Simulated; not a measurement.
# Ce6Ir2Sn7, PBE: a self-consistent calculation at fixed positions

Program: an electronic-structure code (development build), plane waves with its own PAW datasets. The cell is a known structure type with other elements put in, then strained and with its atoms displaced. It was generated, and needn't be a real material.

## Input

Lengths are in Å, energies in eV and positions fractional. Keys for the starting density, mixing and convergence are left out.

```yaml
crystal:
  lattice:
    - [0.026839, 4.533707, -0.004527]
    - [6.991055, -2.224933, -0.283168]
    - [1.33819, 0.017296, -12.594685]
  atoms:
    - { symbol: Ce, position: [0.635134, 0.261254, 0.990334] }
    - { symbol: Ce, position: [0.377557, 0.716725, 0.999959] }
    - { symbol: Ce, position: [0.4561, 0.921794, 0.710081] }
    - { symbol: Ce, position: [0.547206, 0.068246, 0.307166] }
    - { symbol: Ce, position: [0.185947, 0.396051, 0.707947] }
    - { symbol: Ce, position: [0.779292, 0.576023, 0.267549] }
    - { symbol: Ir, position: [0.809718, 0.676785, 0.608091] }
    - { symbol: Ir, position: [0.155395, 0.323437, 0.400863] }
    - { symbol: Sn, position: [0.786132, 0.633334, 0.816559] }
    - { symbol: Sn, position: [0.213369, 0.372154, 0.182221] }
    - { symbol: Sn, position: [0.040601, 0.996009, 0.884146] }
    - { symbol: Sn, position: [0.006067, 0.993507, 0.122187] }
    - { symbol: Sn, position: [0.667064, 0.333258, 0.51545] }
    - { symbol: Sn, position: [0.316262, 0.656506, 0.496132] }
    - { symbol: Sn, position: [0.994279, 0.985641, 0.50501] }
kpoints:
  mp_grid: { grid: [4, 3, 2], shift: [0.0, 0.5, 0.0] }
magnetization:
  spin_polarized: false
scf:
  occupations: { method: fermi_dirac }
  lower_state_search: "off"
hamiltonian:
  pseudopotentials: { kind: paw }
  xc: pbe
basis:
  ecutwfc: 420
```

## Result

- Free energy: -105500.5559 eV per cell, -7033.3704 eV per atom (its zero depends on the PAW datasets)
- Energy extrapolated to zero smearing: -105499.7926 eV per cell
- Valence electrons: 204
- k-points at the start of the run: 14
- Spin: not polarised

Electrons near each atom are the smooth valence density's integral over a sphere (radii in Å: Ce 1.40, Ir 1.40, Sn 1.40). The spheres may overlap, only waves up to 11 Å⁻¹ are summed, and the values aren't ionic charges.

| Atom | Electrons |
|---|---|
| Ce 1 | 9.31 |
| Ce 2 | 9.34 |
| Ce 3 | 9.36 |
| Ce 4 | 9.32 |
| Ce 5 | 9.35 |
| Ce 6 | 9.37 |
| Ir 7 | 16.26 |
| Ir 8 | 16.09 |
| Sn 9 | 12.53 |
| Sn 10 | 12.52 |
| Sn 11 | 12.44 |
| Sn 12 | 12.39 |
| Sn 13 | 12.40 |
| Sn 14 | 12.43 |
| Sn 15 | 12.57 |

Long-wave Fourier components of the smooth valence density, as its integral over the cell times exp(-iG·r), in electrons:

| h k l | d, Å | Re | Im |
|---|---|---|---|
| 0 0 1 | 12.530 | -24.1 | 2.53 |
| 0 1 0 | 6.935 | -8.16 | 0.72 |
| 0 1 1 | 6.482 | -11.4 | 2.20 |
| 0 0 2 | 6.265 | 15.8 | -3.05 |
| 0 1 -1 | 5.724 | 45.2 | 0.82 |
| 0 1 2 | 5.028 | 18.1 | 2.51 |
| 0 1 -2 | 4.344 | -4.51 | -4.19 |
| 1 0 0 | 4.324 | 18.7 | -0.86 |
| 1 -1 0 | 4.294 | 27.6 | -0.96 |
| 0 0 3 | 4.177 | -21.2 | 4.13 |
| 1 0 1 | 4.148 | -15.3 | -2.74 |
| 1 -1 -1 | 4.118 | -12.2 | -4.31 |
| 1 0 -1 | 4.030 | 14.9 | -0.68 |
| 1 -1 1 | 4.009 | 18.1 | -2.89 |

This state isn't known to be the ground state.
